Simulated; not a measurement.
# Fe2O6Bi2, PBE +U: a self-consistent calculation at fixed positions

Program: an electronic-structure code (development build), plane waves with its own PAW datasets. The cell is a known structure type with other elements put in, at an estimated volume. It was generated, and needn't be a real material.

## Input

Lengths are in Å, energies in eV and positions fractional. Keys for the starting density, mixing and convergence are left out.

```yaml
crystal:
  lattice:
    - [4.09510368, 0.0, 0.0]
    - [0.0, 4.09510368, 0.0]
    - [0.0, 0.0, 8.19020736]
  atoms:
    - { symbol: Fe, position: [0.0, 0.0, 0.0], spin: 5.0 }
    - { symbol: Fe, position: [0.0, 0.0, 0.5], spin: -5.0 }
    - { symbol: O, position: [0.5, 0.0, 0.0] }
    - { symbol: O, position: [0.5, 0.0, 0.5] }
    - { symbol: O, position: [0.0, 0.5, 0.0] }
    - { symbol: O, position: [0.0, 0.5, 0.5] }
    - { symbol: O, position: [0.0, 0.0, 0.25] }
    - { symbol: O, position: [0.0, 0.0, 0.75] }
    - { symbol: Bi, position: [0.5, 0.5, 0.25] }
    - { symbol: Bi, position: [0.5, 0.5, 0.75] }
kpoints:
  mp_grid: { grid: [5, 5, 3], shift: [0.5, 0.5, 0.5] }
magnetization:
  spin_polarized: true
scf:
  occupations: { method: fermi_dirac, width: 0.0276 }
hamiltonian:
  pseudopotentials: { kind: paw }
  xc: pbe
  hubbard:
    projectors: all-electron-ortho-atomic
    sites: [{ species: Fe, l: d, u_eff: 2.14 }]
basis:
  ecutwfc: 420
```

## Result

- Free energy: -37150.8572 eV per cell, -3715.0857 eV per atom (its zero depends on the PAW datasets)
- Energy extrapolated to zero smearing: -37150.8547 eV per cell
- Valence electrons: 98
- k-points at the start of the run: 12
- Spin: collinear
- Total spin moment of the cell: about 0.0 μB

Electrons near each atom are the smooth valence density's integral over a sphere (radii in Å: Fe 1.40, O 0.95, Bi 1.40). The spheres may overlap, only waves up to 11 Å⁻¹ are summed, and the values aren't ionic charges. The spin moments are the program's own, from other spheres that don't overlap.

| Atom | Electrons | Spin moment, μB |
|---|---|---|
| Fe 1 | 15.63 | 3.86 |
| Fe 2 | 15.63 | -3.86 |
| O 3 | 5.57 | 0.18 |
| O 4 | 5.57 | -0.18 |
| O 5 | 5.57 | 0.18 |
| O 6 | 5.57 | -0.18 |
| O 7 | 5.57 | 0.00 |
| O 8 | 5.57 | 0.00 |
| Bi 9 | 12.28 | 0.00 |
| Bi 10 | 12.28 | 0.00 |

Long-wave Fourier components of the smooth valence density, as its integral over the cell times exp(-iG·r), in electrons:

| h k l | d, Å | Re | Im |
|---|---|---|---|
| 0 0 2 | 4.095 | 16.0 | 0.00 |
| 0 1 0 | 4.095 | 16.0 | 0.00 |
| 1 0 0 | 4.095 | 16.0 | 0.00 |
| 0 1 2 | 2.896 | 28.0 | 0.00 |
| 0 1 -2 | 2.896 | 28.0 | 0.00 |
| 1 0 2 | 2.896 | 28.0 | 0.00 |
| 1 0 -2 | 2.896 | 28.0 | 0.00 |
| 1 1 0 | 2.896 | 28.0 | 0.00 |
| 1 -1 0 | 2.896 | 28.0 | 0.00 |
| 1 1 2 | 2.364 | -14.5 | 0.00 |
| 1 1 -2 | 2.364 | -14.5 | 0.00 |
| 1 -1 2 | 2.364 | -14.5 | 0.00 |
| 1 -1 -2 | 2.364 | -14.5 | 0.00 |
| 0 0 4 | 2.048 | 44.8 | 0.00 |

This state isn't known to be the ground state.
